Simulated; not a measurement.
# Ge4Sm, PBE: a self-consistent calculation at fixed positions

Program: an electronic-structure code (development build), plane waves with its own PAW datasets. The cell is a crystal's, with a point defect. It was generated, and needn't be a real material.

## Input

Lengths are in Å, energies in eV and positions fractional. Keys for the starting density, mixing and convergence are left out.

```yaml
crystal:
  lattice:
    - [0.015426, 4.251983, -0.024647]
    - [4.252283, 0.015426, -0.008656]
    - [2.148135, 2.174367, -6.963951]
  atoms:
    - { symbol: Ge, position: [0.413541, 0.417026, 0.16497] }
    - { symbol: Ge, position: [0.162236, 0.663427, 0.671127] }
    - { symbol: Ge, position: [0.337, 0.837054, 0.330975] }
    - { symbol: Ge, position: [0.575816, 0.586679, 0.838698] }
    - { symbol: Sm, position: [0.749377, 0.252545, 0.5005] }
kpoints:
  mp_grid: { grid: [5, 5, 3], shift: [0.5, 0.5, 0.5] }
magnetization:
  spin_polarized: false
scf:
  occupations: { method: fermi_dirac, width: 0.0206 }
  lower_state_search: "off"
hamiltonian:
  pseudopotentials: { kind: paw }
  xc: pbe
basis:
  ecutwfc: 420
```

## Result

- Free energy: -25419.5911 eV per cell, -5083.9182 eV per atom (its zero depends on the PAW datasets)
- Energy extrapolated to zero smearing: -25419.5703 eV per cell
- Valence electrons: 72
- k-points at the start of the run: 38
- Spin: not polarised

Electrons near each atom are the smooth valence density's integral over a sphere (radii in Å: Ge 1.40, Sm 1.40). The spheres may overlap, only waves up to 11 Å⁻¹ are summed, and the values aren't ionic charges.

| Atom | Electrons |
|---|---|
| Ge 1 | 13.14 |
| Ge 2 | 13.14 |
| Ge 3 | 13.14 |
| Ge 4 | 13.13 |
| Sm 5 | 13.73 |

Long-wave Fourier components of the smooth valence density, as its integral over the cell times exp(-iG·r), in electrons:

| h k l | d, Å | Re | Im |
|---|---|---|---|
| 0 0 1 | 6.947 | -12.9 | -0.03 |
| 1 0 1 | 4.079 | -19.3 | 7.95 |
| 0 1 1 | 4.071 | -19.6 | -7.88 |
| 0 1 0 | 4.061 | -19.3 | 8.31 |
| 1 0 0 | 4.052 | -19.4 | -8.69 |
| 0 0 2 | 3.474 | -11.0 | 0.31 |
| 1 0 2 | 3.150 | -0.59 | 9.28 |
| 0 1 2 | 3.139 | -1.27 | -9.27 |
| 0 1 -1 | 3.126 | -0.14 | 9.72 |
| 1 0 -1 | 3.114 | -0.64 | -9.78 |
| 1 1 1 | 3.018 | -8.62 | 0.45 |
| 1 -1 0 | 2.996 | -8.58 | 0.63 |
| 1 1 2 | 2.779 | 27.2 | -0.28 |
| 1 1 0 | 2.756 | 25.6 | 0.11 |

This state isn't known to be the ground state.
